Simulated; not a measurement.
# Cu2O2, PBE +U: a self-consistent calculation at fixed positions

Program: an electronic-structure code (development build), plane waves with its own PAW datasets. The cell is a known structure type with other elements put in, at an estimated volume. It was generated, and needn't be a real material.

## Input

Lengths are in Å, energies in eV and positions fractional. Keys for the starting density, mixing and convergence are left out.

```yaml
crystal:
  lattice:
    - [2.09027959, 2.09027959, 0.0]
    - [-2.09027959, 2.09027959, 0.0]
    - [0.0, 0.0, 4.18055919]
  atoms:
    - { symbol: Cu, position: [0.0, 0.0, 0.0], spin: 1.0 }
    - { symbol: Cu, position: [0.5, 0.5, 0.5], spin: 1.0 }
    - { symbol: O, position: [0.0, 0.0, 0.5] }
    - { symbol: O, position: [0.5, 0.5, 0.0] }
kpoints:
  mp_grid: { grid: [6, 6, 4], shift: [0.5, 0.5, 0.0] }
magnetization:
  spin_polarized: true
scf:
  occupations: { method: fermi_dirac, width: 0.0107 }
hamiltonian:
  pseudopotentials: { kind: paw }
  xc: pbe
  hubbard:
    projectors: all-electron-ortho-atomic
    sites: [{ species: Cu, l: d, u_eff: 2.22 }]
basis:
  ecutwfc: 420
```

## Result

- Free energy: -14380.7664 eV per cell, -3595.1916 eV per atom (its zero depends on the PAW datasets)
- Energy extrapolated to zero smearing: -14380.7664 eV per cell
- Valence electrons: 50
- k-points at the start of the run: 18
- Spin: collinear
- Total spin moment of the cell: about 0.3 μB

Electrons near each atom are the smooth valence density's integral over a sphere (radii in Å: Cu 1.40, O 0.95). The spheres may overlap, only waves up to 11 Å⁻¹ are summed, and the values aren't ionic charges. The spin moments are the program's own, from other spheres that don't overlap.

| Atom | Electrons | Spin moment, μB |
|---|---|---|
| Cu 1 | 18.85 | 0.10 |
| Cu 2 | 18.85 | 0.10 |
| O 3 | 5.62 | 0.07 |
| O 4 | 5.62 | 0.07 |

Long-wave Fourier components of the smooth valence density, as its integral over the cell times exp(-iG·r), in electrons:

| h k l | d, Å | Re | Im |
|---|---|---|---|
| 0 1 1 | 2.414 | 18.5 | 0.00 |
| 0 1 -1 | 2.414 | 18.5 | 0.00 |
| 1 0 1 | 2.414 | 18.5 | 0.00 |
| 1 0 -1 | 2.414 | 18.5 | 0.00 |
| 0 0 2 | 2.090 | 29.9 | 0.00 |
| 1 1 0 | 2.090 | 29.9 | 0.00 |
| 1 -1 0 | 2.090 | 29.9 | 0.00 |
| 1 1 2 | 1.478 | 20.4 | 0.00 |
| 1 1 -2 | 1.478 | 20.4 | 0.00 |
| 1 -1 2 | 1.478 | 20.4 | 0.00 |
| 1 -1 -2 | 1.478 | 20.4 | 0.00 |
| 0 2 0 | 1.478 | 20.4 | 0.00 |
| 2 0 0 | 1.478 | 20.4 | 0.00 |
| 0 1 3 | 1.260 | 11.4 | 0.00 |

This state isn't known to be the ground state.
